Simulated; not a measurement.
# Pb2O6Rb4, a composed functional: a self-consistent calculation at fixed positions

Program: an electronic-structure code (development build), plane waves with its own PAW datasets. The cell is a slab in vacuum. It was generated, and needn't be a real material.

## Input

Lengths are in Å, energies in eV and positions fractional. Keys for the starting density, mixing and convergence are left out.

```yaml
crystal:
  lattice:
    - [7.664458, 0.0, 0.0]
    - [-3.559895, 8.118155, 0.0]
    - [0.0, 0.0, 13.199176]
  atoms:
    - { symbol: Pb, position: [0.132595, 0.341792, 0.274094] }
    - { symbol: Pb, position: [0.182623, 0.073266, 0.114148] }
    - { symbol: O, position: [0.965593, 0.821842, 0.114121] }
    - { symbol: O, position: [0.223, 0.32222, 0.118172] }
    - { symbol: O, position: [0.352473, 0.59386, 0.273914] }
    - { symbol: O, position: [0.099163, 0.093988, 0.270789] }
    - { symbol: O, position: [0.855327, 0.374164, 0.289858] }
    - { symbol: O, position: [0.500136, 0.105644, 0.134029] }
    - { symbol: Rb, position: [0.652906, 0.490255, 0.172732] }
    - { symbol: Rb, position: [0.662587, 0.927612, 0.221188] }
    - { symbol: Rb, position: [0.243881, 0.650844, 0.063192] }
    - { symbol: Rb, position: [0.816171, 0.220889, 0.023651] }
kpoints:
  mp_grid: { grid: [3, 3, 1], shift: [0.0, 0.5, 0.0] }
magnetization:
  spin_polarized: false
scf:
  occupations: { method: fermi_dirac, width: 0.1015 }
  lower_state_search: "off"
hamiltonian:
  pseudopotentials: { kind: paw }
  xc: { exchange: { pbe: 0.86, rpw86: 0.14 }, correlation: lyp }
basis:
  ecutwfc: 420
```

## Result

- Free energy: -40302.5519 eV per cell, -3358.5460 eV per atom (its zero depends on the PAW datasets)
- Energy extrapolated to zero smearing: -40302.4927 eV per cell
- Valence electrons: 100
- k-points at the start of the run: 5
- Spin: not polarised

Electrons near each atom are the smooth valence density's integral over a sphere (radii in Å: Pb 1.40, O 0.95, Rb 1.40). The spheres may overlap, only waves up to 11 Å⁻¹ are summed, and the values aren't ionic charges.

| Atom | Electrons |
|---|---|
| Pb 1 | 12.04 |
| Pb 2 | 12.05 |
| O 3 | 5.43 |
| O 4 | 5.60 |
| O 5 | 5.43 |
| O 6 | 5.55 |
| O 7 | 5.39 |
| O 8 | 5.45 |
| Rb 9 | 7.44 |
| Rb 10 | 7.45 |
| Rb 11 | 7.42 |
| Rb 12 | 7.44 |

Long-wave Fourier components of the smooth valence density, as its integral over the cell times exp(-iG·r), in electrons:

| h k l | d, Å | Re | Im |
|---|---|---|---|
| 0 0 1 | 13.199 | 39.2 | -73.0 |
| 0 1 0 | 8.118 | 1.00 | -22.1 |
| 1 0 0 | 7.019 | 13.8 | -16.1 |
| 0 1 1 | 6.915 | -7.61 | -3.61 |
| 0 1 -1 | 6.915 | 24.7 | -6.65 |
| 1 -1 0 | 6.840 | 7.23 | 13.1 |
| 0 0 2 | 6.600 | -24.3 | -35.7 |
| 1 0 1 | 6.197 | -9.50 | -15.1 |
| 1 0 -1 | 6.197 | 15.6 | 2.46 |
| 1 -1 1 | 6.073 | 11.9 | -15.8 |
| 1 -1 -1 | 6.073 | -10.7 | 5.28 |
| 0 1 2 | 5.121 | 5.51 | -4.91 |
| 0 1 -2 | 5.121 | 7.91 | 19.3 |
| 1 0 2 | 4.808 | -8.91 | 4.55 |

This state isn't known to be the ground state.
